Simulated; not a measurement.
# InGe, PBE: a self-consistent calculation at fixed positions

Program: an electronic-structure code (development build), plane waves with its own PAW datasets. The system is an isolated atom, molecule or cluster in a periodic box.

## Input

Lengths are in Å, energies in eV and positions fractional. Keys for the starting density, mixing and convergence are left out.

```yaml
crystal:
  lattice:
    - [14.49729, 0.0, 0.0]
    - [0.0, 9.462101, 0.0]
    - [0.0, 0.0, 10.677969]
  atoms:
    - { symbol: In, position: [0.762092, 0.767618, 0.627358] }
    - { symbol: Ge, position: [0.947005, 0.743267, 0.853895] }
kpoints:
  mp_grid: { grid: [1, 1, 1], shift: [0.0, 0.0, 0.0] }
magnetization:
  spin_polarized: false
scf:
  occupations: { method: methfessel_paxton, width: 0.1195 }
  lower_state_search: "off"
hamiltonian:
  pseudopotentials: { kind: paw }
  xc: pbe
basis:
  ecutwfc: 420
```

## Result

- Free energy: -9887.6584 eV per cell, -4943.8292 eV per atom (its zero depends on the PAW datasets)
- Energy extrapolated to zero smearing: -9887.6470 eV per cell
- Valence electrons: 27
- k-points at the start of the run: 1
- Spin: not polarised

Electrons near each atom are the smooth valence density's integral over a sphere (radii in Å: In 1.40, Ge 1.40). The spheres may overlap, only waves up to 11 Å⁻¹ are summed, and the values aren't ionic charges.

| Atom | Electrons |
|---|---|
| In 1 | 11.22 |
| Ge 2 | 12.34 |

Long-wave Fourier components of the smooth valence density, as its integral over the cell times exp(-iG·r), in electrons:

| h k l | d, Å | Re | Im |
|---|---|---|---|
| 1 0 0 | 14.497 | 14.0 | 16.9 |
| 0 0 1 | 10.678 | -0.26 | 19.5 |
| 0 1 0 | 9.462 | 0.76 | 25.4 |
| 1 0 1 | 8.598 | -4.88 | 4.99 |
| 1 0 -1 | 8.598 | 19.0 | -16.2 |
| 1 1 0 | 7.924 | -16.3 | 14.4 |
| 1 -1 0 | 7.924 | 15.5 | -12.2 |
| 2 0 0 | 7.249 | -1.17 | 9.69 |
| 0 1 1 | 7.082 | -19.6 | 0.37 |
| 0 1 -1 | 7.082 | 17.2 | -0.57 |
| 1 1 1 | 6.363 | -5.99 | -5.81 |
| 1 1 -1 | 6.363 | 15.7 | 17.3 |
| 1 -1 1 | 6.363 | 3.78 | 3.22 |
| 1 -1 -1 | 6.363 | -15.0 | -18.6 |

This state isn't known to be the ground state.
